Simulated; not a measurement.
# Ba2PtTeO6, PBEsol with spin-orbit coupling: a self-consistent calculation at fixed positions

Program: an electronic-structure code (development build), plane waves with its own PAW datasets. The cell is a known structure type with other elements put in, at an estimated volume. It was generated, and needn't be a real material.

## Input

Lengths are in Å, energies in eV and positions fractional. Keys for the starting density, mixing and convergence are left out.

```yaml
crystal:
  lattice:
    - [0.0, 4.127253, 4.127253]
    - [4.127253, 0.0, 4.127253]
    - [4.127253, 4.127253, 0.0]
  atoms:
    - { symbol: Ba, position: [0.25, 0.25, 0.25] }
    - { symbol: Ba, position: [0.75, 0.75, 0.75] }
    - { symbol: Pt, position: [0.0, 0.0, 0.0] }
    - { symbol: Te, position: [0.5, 0.5, 0.5] }
    - { symbol: O, position: [0.73545, 0.26455, 0.26455] }
    - { symbol: O, position: [0.26455, 0.73545, 0.26455] }
    - { symbol: O, position: [0.26455, 0.73545, 0.73545] }
    - { symbol: O, position: [0.73545, 0.26455, 0.73545] }
    - { symbol: O, position: [0.26455, 0.26455, 0.73545] }
    - { symbol: O, position: [0.73545, 0.73545, 0.26455] }
kpoints:
  mp_grid: { grid: [4, 4, 4], shift: [0.0, 0.0, 0.0] }
magnetization:
  noncollinear: true
  spin_orbit: true
scf:
  occupations: { method: gaussian, width: 0.2798 }
hamiltonian:
  pseudopotentials: { kind: paw_fr }
  xc: pbesol
basis:
  ecutwfc: 420
```

## Result

- Free energy: -34422.9995 eV per cell, -3442.3000 eV per atom (its zero depends on the PAW datasets)
- Energy extrapolated to zero smearing: -34422.9603 eV per cell
- Valence electrons: 90
- k-points at the start of the run: 8
- Spin: spinor wavefunctions, with every site's spin moment under 0.01 μB

Electrons near each atom are the smooth valence density's integral over a sphere (radii in Å: Ba 1.40, Pt 1.40, Te 1.40, O 0.95). The spheres may overlap, only waves up to 11 Å⁻¹ are summed, and the values aren't ionic charges.

| Atom | Electrons |
|---|---|
| Ba 1 | 7.37 |
| Ba 2 | 7.37 |
| Pt 3 | 16.85 |
| Te 4 | 15.27 |
| O 5 | 5.70 |
| O 6 | 5.70 |
| O 7 | 5.70 |
| O 8 | 5.70 |
| O 9 | 5.70 |
| O 10 | 5.70 |

Long-wave Fourier components of the smooth valence density, as its integral over the cell times exp(-iG·r), in electrons:

| h k l | d, Å | Re | Im |
|---|---|---|---|
| 0 0 1 | 4.766 | -0.87 | 0.00 |
| 0 1 0 | 4.766 | -0.87 | 0.00 |
| 1 0 0 | 4.766 | -0.87 | 0.00 |
| 1 1 1 | 4.766 | -0.87 | 0.00 |
| 0 1 1 | 4.127 | 24.6 | 0.00 |
| 1 0 1 | 4.127 | 24.6 | 0.00 |
| 1 1 0 | 4.127 | 24.6 | 0.00 |
| 0 1 -1 | 2.918 | 17.4 | 0.00 |
| 1 0 -1 | 2.918 | 17.4 | 0.00 |
| 1 1 2 | 2.918 | 17.4 | 0.00 |
| 1 2 1 | 2.918 | 17.4 | 0.00 |
| 1 -1 0 | 2.918 | 17.4 | 0.00 |
| 2 1 1 | 2.918 | 17.4 | 0.00 |
| 0 1 2 | 2.489 | 1.82 | 0.00 |

This state isn't known to be the ground state.
